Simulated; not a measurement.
# Cs2Cd2Sb2F2, r2SCAN: a self-consistent calculation at fixed positions

Program: an electronic-structure code (development build), plane waves with its own PAW datasets. The cell is a known structure type with other elements put in, then strained and with its atoms displaced. It was generated, and needn't be a real material.

## Input

Lengths are in Å, energies in eV and positions fractional. Keys for the starting density, mixing and convergence are left out.

```yaml
crystal:
  lattice:
    - [4.661612, -0.012985, -0.001322]
    - [-0.012985, 4.660959, 0.003077]
    - [-0.002811, 0.006545, 9.885461]
  atoms:
    - { symbol: Cs, position: [0.261759, 0.238114, 0.386219] }
    - { symbol: Cs, position: [0.816095, 0.726012, 0.684018] }
    - { symbol: Cd, position: [0.247118, 0.736478, 0.014816] }
    - { symbol: Cd, position: [0.855213, 0.231854, 0.981354] }
    - { symbol: Sb, position: [0.285603, 0.258697, 0.812372] }
    - { symbol: Sb, position: [0.670541, 0.760088, 0.187796] }
    - { symbol: F, position: [0.268414, 0.724592, 0.519497] }
    - { symbol: F, position: [0.747156, 0.261508, 0.514042] }
kpoints:
  mp_grid: { grid: [4, 4, 2], shift: [0.0, 0.0, 0.5] }
magnetization:
  spin_polarized: false
scf:
  occupations: { method: fermi_dirac }
  lower_state_search: "off"
hamiltonian:
  pseudopotentials: { kind: paw }
  xc: r2scan
basis:
  ecutwfc: 500
```

## Result

- Free energy: -42528.0457 eV per cell, -5316.0057 eV per atom (its zero depends on the PAW datasets)
- Energy extrapolated to zero smearing: -42527.9737 eV per cell
- Valence electrons: 102
- k-points at the start of the run: 16
- Spin: not polarised

Electrons near each atom are the smooth valence density's integral over a sphere (radii in Å: Cs 1.40, Cd 1.40, Sb 1.40, F 0.96). The spheres may overlap, only waves up to 11 Å⁻¹ are summed, and the values aren't ionic charges.

| Atom | Electrons |
|---|---|
| Cs 1 | 6.74 |
| Cs 2 | 6.74 |
| Cd 3 | 18.79 |
| Cd 4 | 18.76 |
| Sb 5 | 13.08 |
| Sb 6 | 13.01 |
| F 7 | 6.70 |
| F 8 | 6.70 |

Long-wave Fourier components of the smooth valence density, as its integral over the cell times exp(-iG·r), in electrons:

| h k l | d, Å | Re | Im |
|---|---|---|---|
| 0 0 1 | 9.886 | 25.6 | 3.98 |
| 0 0 2 | 4.943 | 26.1 | -0.39 |
| 1 0 0 | 4.662 | 3.28 | -5.08 |
| 0 1 0 | 4.661 | -1.33 | -0.07 |
| 0 1 1 | 4.218 | 17.8 | -0.01 |
| 1 0 -1 | 4.217 | -1.37 | -7.73 |
| 1 0 1 | 4.215 | 16.2 | 3.73 |
| 0 1 -1 | 4.214 | -13.9 | 3.93 |
| 0 1 2 | 3.393 | 26.0 | -2.19 |
| 1 0 -2 | 3.392 | -1.43 | -7.84 |
| 1 0 2 | 3.390 | 25.1 | -2.47 |
| 0 1 -2 | 3.389 | -27.2 | -3.71 |
| 1 -1 0 | 3.305 | -11.8 | 13.1 |
| 0 0 3 | 3.295 | 3.64 | 0.48 |

This state isn't known to be the ground state.
